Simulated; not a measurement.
# PdCr2S4, PBE: a self-consistent calculation at fixed positions

Program: an electronic-structure code (development build), plane waves with its own PAW datasets. The cell is a known structure type with other elements put in, then strained and with its atoms displaced. It was generated, and needn't be a real material.

## Input

Lengths are in Å, energies in eV and positions fractional. Keys for the starting density, mixing and convergence are left out.

```yaml
crystal:
  lattice:
    - [-0.021906, 3.457306, 0.106987]
    - [6.315406, -0.038047, 0.023665]
    - [-3.082322, 1.572807, -5.690164]
  atoms:
    - { symbol: Pd, position: [0.493684, 0.504928, 0.000581] }
    - { symbol: Cr, position: [0.23945, 0.766264, 0.513531] }
    - { symbol: Cr, position: [0.758922, 0.228285, 0.478337] }
    - { symbol: S, position: [0.877955, 0.474604, 0.260053] }
    - { symbol: S, position: [0.131391, 0.529784, 0.742112] }
    - { symbol: S, position: [0.391717, 0.939143, 0.235163] }
    - { symbol: S, position: [0.632196, 0.061049, 0.772378] }
kpoints:
  mp_grid: { grid: [5, 3, 3], shift: [0.0, 0.5, 0.5] }
magnetization:
  spin_polarized: false
scf:
  occupations: { method: fermi_dirac }
  lower_state_search: "off"
hamiltonian:
  pseudopotentials: { kind: paw }
  xc: pbe
basis:
  ecutwfc: 420
```

## Result

- Free energy: -17337.8389 eV per cell, -2476.8341 eV per atom (its zero depends on the PAW datasets)
- Energy extrapolated to zero smearing: -17337.6493 eV per cell
- Valence electrons: 70
- k-points at the start of the run: 23
- Spin: not polarised

Electrons near each atom are the smooth valence density's integral over a sphere (radii in Å: Pd 1.40, Cr 1.40, S 1.32). The spheres may overlap, only waves up to 11 Å⁻¹ are summed, and the values aren't ionic charges.

| Atom | Electrons |
|---|---|
| Pd 1 | 17.42 |
| Cr 2 | 13.17 |
| Cr 3 | 13.15 |
| S 4 | 5.37 |
| S 5 | 5.35 |
| S 6 | 5.32 |
| S 7 | 5.25 |

Long-wave Fourier components of the smooth valence density, as its integral over the cell times exp(-iG·r), in electrons:

| h k l | d, Å | Re | Im |
|---|---|---|---|
| 0 0 1 | 5.724 | -8.03 | -0.69 |
| 0 1 0 | 5.555 | -13.2 | 0.65 |
| 0 1 -1 | 5.504 | -16.1 | 0.35 |
| 1 0 0 | 3.363 | -11.5 | -0.30 |
| 0 1 1 | 3.282 | -14.6 | 0.18 |
| 1 0 1 | 3.251 | -11.8 | -0.12 |
| 0 1 -2 | 3.251 | -14.4 | 0.09 |
| 0 2 -1 | 3.157 | 25.5 | -0.56 |
| 1 -1 1 | 3.044 | 25.2 | 1.37 |
| 1 1 0 | 3.014 | 25.1 | 0.83 |
| 0 0 2 | 2.862 | 19.4 | 1.11 |
| 0 2 0 | 2.777 | 1.19 | -1.40 |
| 1 -1 0 | 2.756 | -14.1 | 1.32 |
| 0 2 -2 | 2.752 | -14.4 | -0.42 |

This state isn't known to be the ground state.
